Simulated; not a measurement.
# ZrOs, PBE: a self-consistent calculation at fixed positions

Program: an electronic-structure code (development build), plane waves with its own PAW datasets. The cell is strained, with displaced atoms. It was generated, and needn't be a real material.

## Input

Lengths are in Å, energies in eV and positions fractional. Keys for the starting density, mixing and convergence are left out.

```yaml
crystal:
  lattice:
    - [3.237569, 0.000111, -0.01237]
    - [0.000111, 3.246863, -0.001705]
    - [-0.01237, -0.001705, 3.260896]
  atoms:
    - { symbol: Zr, position: [0.439128, 0.436791, 0.481867] }
    - { symbol: Os, position: [0.92933, 0.009035, 0.97715] }
kpoints:
  mp_grid: { grid: [6, 6, 6], shift: [0.5, 0.5, 0.5] }
magnetization:
  spin_polarized: false
scf:
  occupations: { method: fermi_dirac }
  lower_state_search: "off"
hamiltonian:
  pseudopotentials: { kind: paw }
  xc: pbe
basis:
  ecutwfc: 420
```

## Result

- Free energy: -15569.2584 eV per cell, -7784.6292 eV per atom (its zero depends on the PAW datasets)
- Energy extrapolated to zero smearing: -15569.2535 eV per cell
- Valence electrons: 28
- k-points at the start of the run: 108
- Spin: not polarised

Electrons near each atom are the smooth valence density's integral over a sphere (radii in Å: Zr 1.40, Os 1.40). The spheres may overlap, only waves up to 11 Å⁻¹ are summed, and the values aren't ionic charges.

| Atom | Electrons |
|---|---|
| Zr 1 | 10.36 |
| Os 2 | 14.98 |

Long-wave Fourier components of the smooth valence density, as its integral over the cell times exp(-iG·r), in electrons:

| h k l | d, Å | Re | Im |
|---|---|---|---|
| 0 0 1 | 3.261 | 3.31 | 0.68 |
| 0 1 0 | 3.247 | 3.84 | -3.13 |
| 1 0 0 | 3.237 | 2.86 | 1.81 |
| 1 0 -1 | 2.306 | 10.1 | 3.00 |
| 0 1 -1 | 2.302 | 10.2 | -0.16 |
| 0 1 1 | 2.300 | 9.96 | 2.53 |
| 1 1 0 | 2.293 | 8.82 | 5.25 |
| 1 -1 0 | 2.292 | 9.65 | 3.03 |
| 1 0 1 | 2.289 | 8.85 | 5.46 |
| 1 1 -1 | 1.881 | 2.13 | -0.63 |
| 1 -1 -1 | 1.879 | 1.41 | 1.90 |
| 1 -1 1 | 1.871 | 0.79 | 2.36 |
| 1 1 1 | 1.870 | 2.07 | 0.10 |
| 0 0 2 | 1.630 | 4.86 | 1.32 |

This state isn't known to be the ground state.
